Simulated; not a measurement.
# ReO6Tl2Zn, PBE +U: a self-consistent calculation at fixed positions

Program: an electronic-structure code (development build), plane waves with its own PAW datasets. The cell is a known structure type with other elements put in, at an estimated volume. It was generated, and needn't be a real material.

## Input

Lengths are in Å, energies in eV and positions fractional. Keys for the starting density, mixing and convergence are left out.

```yaml
crystal:
  lattice:
    - [0.0, 5.563844, 0.0]
    - [5.563844, 0.0, 0.0]
    - [2.781922, 2.781922, -3.992134]
  atoms:
    - { symbol: Re, position: [0.5, 0.5, 0.0] }
    - { symbol: O, position: [0.257, 0.257, 0.486] }
    - { symbol: O, position: [0.743, 0.743, 0.514] }
    - { symbol: O, position: [0.2238, 0.2934, 0.0] }
    - { symbol: O, position: [0.2934, 0.7762, 0.0] }
    - { symbol: O, position: [0.7762, 0.7066, 0.0] }
    - { symbol: O, position: [0.7066, 0.2238, 0.0] }
    - { symbol: Tl, position: [0.75, 0.25, 0.5] }
    - { symbol: Tl, position: [0.25, 0.75, 0.5] }
    - { symbol: Zn, position: [0.0, 0.0, 0.0] }
kpoints:
  mp_grid: { grid: [4, 4, 5], shift: [0.0, 0.0, 0.0] }
magnetization:
  spin_polarized: true
scf:
  occupations: { method: cold, width: 0.0866 }
hamiltonian:
  pseudopotentials: { kind: paw }
  xc: pbe
  hubbard:
    projectors: all-electron-ortho-atomic
    sites: [{ species: Re, l: d, u_eff: 2.32 }]
    double_counting: amf
basis:
  ecutwfc: 420
```

## Result

- Free energy: -40476.2057 eV per cell, -4047.6206 eV per atom (its zero depends on the PAW datasets)
- Energy extrapolated to zero smearing: -40476.2070 eV per cell
- Valence electrons: 89
- k-points at the start of the run: 42
- Spin: collinear, with every site's spin moment under 0.01 μB

Electrons near each atom are the smooth valence density's integral over a sphere (radii in Å: Re 1.40, O 0.95, Tl 1.40, Zn 1.40). The spheres may overlap, only waves up to 11 Å⁻¹ are summed, and the values aren't ionic charges.

| Atom | Electrons |
|---|---|
| Re 1 | 14.56 |
| O 2 | 5.66 |
| O 3 | 5.66 |
| O 4 | 5.68 |
| O 5 | 5.68 |
| O 6 | 5.68 |
| O 7 | 5.68 |
| Tl 8 | 11.13 |
| Tl 9 | 11.13 |
| Zn 10 | 11.69 |

Eigenvalues of the Hubbard occupation matrices (spin up; spin down):

- Re 1 5d: 0.44 0.44 0.48 0.48 0.49; 0.44 0.44 0.48 0.48 0.49

Long-wave Fourier components of the smooth valence density, as its integral over the cell times exp(-iG·r), in electrons:

| h k l | d, Å | Re | Im |
|---|---|---|---|
| 0 1 0 | 4.565 | -2.60 | 0.00 |
| 0 1 1 | 4.565 | -2.60 | 0.00 |
| 1 0 0 | 4.565 | -2.60 | 0.00 |
| 1 0 1 | 4.565 | -2.60 | 0.00 |
| 0 0 1 | 3.992 | 12.3 | 0.00 |
| 1 1 1 | 3.934 | 11.3 | 0.00 |
| 1 -1 0 | 3.934 | 11.3 | 0.00 |
| 1 1 0 | 2.802 | 19.0 | 0.00 |
| 1 1 2 | 2.802 | 19.0 | 0.00 |
| 1 -1 1 | 2.802 | 19.0 | 0.00 |
| 1 -1 -1 | 2.802 | 19.0 | 0.00 |
| 0 2 1 | 2.782 | 21.3 | 0.00 |
| 2 0 1 | 2.782 | 21.3 | 0.00 |
| 0 1 2 | 2.401 | 1.49 | 0.00 |

This state isn't known to be the ground state.
